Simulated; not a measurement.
# S5IrF6Zn2GaCu, a composed functional: a self-consistent calculation at fixed positions

Program: an electronic-structure code (development build), plane waves with its own PAW datasets. The cell is a stack of two films. It was generated, and needn't be a real material.

## Input

Lengths are in Å, energies in eV and positions fractional. Keys for the starting density, mixing and convergence are left out.

```yaml
crystal:
  lattice:
    - [5.446554, -0.097071, -0.127034]
    - [-0.093963, 5.308302, -0.107889]
    - [-0.225084, -0.197488, 9.963104]
  atoms:
    - { symbol: S, position: [0.57837, 0.943973, 0.278041] }
    - { symbol: Ir, position: [0.086227, 0.461039, 0.264806] }
    - { symbol: F, position: [0.900047, 0.762635, 0.319591] }
    - { symbol: F, position: [0.602271, 0.840794, 0.073771] }
    - { symbol: F, position: [0.77227, 0.285135, 0.2204] }
    - { symbol: F, position: [0.28294, 0.146362, 0.231452] }
    - { symbol: F, position: [0.103015, 0.571781, 0.078187] }
    - { symbol: F, position: [0.355845, 0.641152, 0.323592] }
    - { symbol: Zn, position: [0.460659, 0.674977, 0.760764] }
    - { symbol: Zn, position: [0.983247, 0.161922, 0.75222] }
    - { symbol: Ga, position: [0.448672, 0.159569, 0.48776] }
    - { symbol: Cu, position: [0.960437, 0.674343, 0.489923] }
    - { symbol: S, position: [0.206573, 0.913411, 0.615395] }
    - { symbol: S, position: [0.202964, 0.413261, 0.887269] }
    - { symbol: S, position: [0.710916, 0.41143, 0.61069] }
    - { symbol: S, position: [0.703513, 0.904451, 0.883319] }
kpoints:
  mp_grid: { grid: [4, 4, 2], shift: [0.5, 0.0, 0.5] }
magnetization:
  spin_polarized: false
scf:
  occupations: { method: fermi_dirac, width: 0.0699 }
  lower_state_search: "off"
hamiltonian:
  pseudopotentials: { kind: paw }
  xc: { exchange: { rpw86: 0.82, b88: 0.18 }, correlation: pbe }
basis:
  ecutwfc: 420
```

## Result

- Free energy: -38602.0664 eV per cell, -2412.6291 eV per atom (its zero depends on the PAW datasets)
- Energy extrapolated to zero smearing: -38602.0008 eV per cell
- Valence electrons: 145
- k-points at the start of the run: 16
- Spin: not polarised

Electrons near each atom are the smooth valence density's integral over a sphere (radii in Å: S 1.32, Ir 1.40, F 0.96, Zn 1.40, Ga 1.40, Cu 1.40). The spheres may overlap, only waves up to 11 Å⁻¹ are summed, and the values aren't ionic charges.

| Atom | Electrons |
|---|---|
| S 1 | 5.07 |
| Ir 2 | 16.52 |
| F 3 | 6.78 |
| F 4 | 6.57 |
| F 5 | 6.68 |
| F 6 | 6.67 |
| F 7 | 6.64 |
| F 8 | 6.82 |
| Zn 9 | 11.59 |
| Zn 10 | 11.53 |
| Ga 11 | 12.11 |
| Cu 12 | 19.15 |
| S 13 | 5.54 |
| S 14 | 5.24 |
| S 15 | 5.41 |
| S 16 | 5.29 |

Long-wave Fourier components of the smooth valence density, as its integral over the cell times exp(-iG·r), in electrons:

| h k l | d, Å | Re | Im |
|---|---|---|---|
| 0 0 1 | 9.949 | -23.8 | -18.0 |
| 1 0 0 | 5.439 | 15.3 | -7.15 |
| 0 1 0 | 5.302 | -14.0 | 12.7 |
| 0 0 2 | 4.974 | -20.0 | 5.22 |
| 1 0 -1 | 4.870 | -2.86 | 8.97 |
| 0 1 -1 | 4.762 | 1.37 | -16.1 |
| 1 0 1 | 4.681 | -12.2 | -8.08 |
| 0 1 1 | 4.601 | 2.38 | 7.15 |
| 1 -1 0 | 3.869 | -15.7 | 6.43 |
| 1 0 -2 | 3.760 | -4.80 | 6.50 |
| 1 1 0 | 3.729 | -26.2 | 10.9 |
| 0 1 -2 | 3.705 | 10.5 | 17.5 |
| 1 -1 -1 | 3.610 | 13.0 | 20.3 |
| 1 -1 1 | 3.602 | -5.32 | 57.3 |

This state isn't known to be the ground state.
